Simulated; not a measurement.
# TaB2, BLYP: a self-consistent calculation at fixed positions

Program: an electronic-structure code (development build), plane waves with its own PAW datasets. The cell matches entry 1510839 of the Crystallography Open Database, at 1.004 times its volume per atom.

## Input

Lengths are in Å, energies in eV and positions fractional. Keys for the starting density, mixing and convergence are left out.

```yaml
crystal:
  lattice:
    - [3.0635846, 0.0, 0.0]
    - [-1.5317923, 2.65314435, 0.0]
    - [0.0, 0.0, 3.26381888]
  atoms:
    - { symbol: Ta, position: [0.0, 0.0, 0.0] }
    - { symbol: B, position: [0.3333, 0.6667, 0.5] }
    - { symbol: B, position: [0.6666, 0.3333, 0.5] }
kpoints:
  mp_grid: { grid: [7, 7, 6], shift: [0.0, 0.0, 0.0] }
magnetization:
  spin_polarized: false
scf:
  occupations: { method: fermi_dirac }
  lower_state_search: "off"
hamiltonian:
  pseudopotentials: { kind: paw }
  xc: blyp
basis:
  ecutwfc: 420
```

## Result

- Free energy: -10269.9931 eV per cell, -3423.3310 eV per atom (its zero depends on the PAW datasets)
- Energy extrapolated to zero smearing: -10269.9749 eV per cell
- Valence electrons: 19
- k-points at the start of the run: 64
- Spin: not polarised

Electrons near each atom are the smooth valence density's integral over a sphere (radii in Å: Ta 1.40, B 1.15). The spheres may overlap, only waves up to 11 Å⁻¹ are summed, and the values aren't ionic charges.

| Atom | Electrons |
|---|---|
| Ta 1 | 11.74 |
| B 2 | 3.57 |
| B 3 | 3.57 |

Long-wave Fourier components of the smooth valence density, as its integral over the cell times exp(-iG·r), in electrons:

| h k l | d, Å | Re | Im |
|---|---|---|---|
| 0 0 1 | 3.264 | 4.07 | 0.00 |
| 0 1 0 | 2.653 | 4.43 | 0.00 |
| 1 0 0 | 2.653 | 4.43 | 0.00 |
| 1 -1 0 | 2.653 | 4.43 | 0.00 |
| 0 1 1 | 2.059 | 4.31 | 0.00 |
| 0 1 -1 | 2.059 | 4.31 | 0.00 |
| 1 0 1 | 2.059 | 4.31 | 0.00 |
| 1 0 -1 | 2.059 | 4.31 | 0.00 |
| 1 -1 1 | 2.059 | 4.31 | 0.00 |
| 1 -1 -1 | 2.059 | 4.31 | 0.00 |
| 0 0 2 | 1.632 | 2.44 | 0.00 |
| 1 1 0 | 1.532 | 1.83 | 0.00 |
| 1 -2 0 | 1.532 | 1.83 | 0.00 |
| 2 -1 0 | 1.532 | 1.83 | 0.00 |

This state isn't known to be the ground state.
